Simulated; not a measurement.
# Re4Sr2B4, PBE: a self-consistent calculation at fixed positions

Program: an electronic-structure code (development build), plane waves with its own PAW datasets. The cell is a known structure type with other elements put in, at an estimated volume. It was generated, and needn't be a real material.

## Input

Lengths are in Å, energies in eV and positions fractional. Keys for the starting density, mixing and convergence are left out.

```yaml
crystal:
  lattice:
    - [0.0, 4.742899, 3.022154]
    - [0.0, -4.742899, 3.022154]
    - [5.385277, 0.0, -3.022154]
  atoms:
    - { symbol: Re, position: [0.3699, 0.3699, 0.7398] }
    - { symbol: Re, position: [0.6301, 0.6301, 0.2602] }
    - { symbol: Re, position: [0.3801, 0.8801, 0.7602] }
    - { symbol: Re, position: [0.1199, 0.6199, 0.2398] }
    - { symbol: Sr, position: [0.0, 0.0, 0.0] }
    - { symbol: Sr, position: [0.75, 0.25, 0.5] }
    - { symbol: B, position: [0.328, 0.672, 0.0] }
    - { symbol: B, position: [0.672, 0.328, 0.0] }
    - { symbol: B, position: [0.422, 0.578, 0.5] }
    - { symbol: B, position: [0.078, 0.922, 0.5] }
kpoints:
  mp_grid: { grid: [4, 4, 4], shift: [0.0, 0.0, 0.0] }
magnetization:
  spin_polarized: false
scf:
  occupations: { method: cold, width: 0.0445 }
  lower_state_search: "off"
hamiltonian:
  pseudopotentials: { kind: paw }
  xc: pbe
basis:
  ecutwfc: 420
```

## Result

- Free energy: -51182.3180 eV per cell, -5118.2318 eV per atom (its zero depends on the PAW datasets)
- Energy extrapolated to zero smearing: -51182.3158 eV per cell
- Valence electrons: 92
- k-points at the start of the run: 18
- Spin: not polarised

Electrons near each atom are the smooth valence density's integral over a sphere (radii in Å: Re 1.40, Sr 1.40, B 1.15). The spheres may overlap, only waves up to 11 Å⁻¹ are summed, and the values aren't ionic charges.

| Atom | Electrons |
|---|---|
| Re 1 | 14.05 |
| Re 2 | 14.05 |
| Re 3 | 14.05 |
| Re 4 | 14.05 |
| Sr 5 | 8.18 |
| Sr 6 | 8.18 |
| B 7 | 3.28 |
| B 8 | 3.28 |
| B 9 | 3.28 |
| B 10 | 3.28 |

Long-wave Fourier components of the smooth valence density, as its integral over the cell times exp(-iG·r), in electrons:

| h k l | d, Å | Re | Im |
|---|---|---|---|
| 0 1 0 | 4.607 | -10.9 | 10.9 |
| 0 1 -1 | 4.607 | -10.9 | -10.9 |
| 1 0 0 | 4.607 | -10.9 | -10.9 |
| 1 0 -1 | 4.607 | -10.9 | 10.9 |
| 1 -1 1 | 3.559 | 4.64 | 0.00 |
| 1 -1 -1 | 3.559 | 4.64 | 0.00 |
| 0 1 1 | 2.935 | 15.6 | 15.6 |
| 0 1 -2 | 2.935 | 15.6 | -15.6 |
| 1 0 1 | 2.935 | 15.6 | -15.6 |
| 1 0 -2 | 2.935 | 15.6 | 15.6 |
| 1 -2 0 | 2.712 | -3.54 | 3.54 |
| 1 -2 1 | 2.712 | -3.54 | -3.54 |
| 2 -1 0 | 2.712 | -3.54 | 3.54 |
| 2 -1 -1 | 2.712 | -3.54 | -3.54 |

This state isn't known to be the ground state.
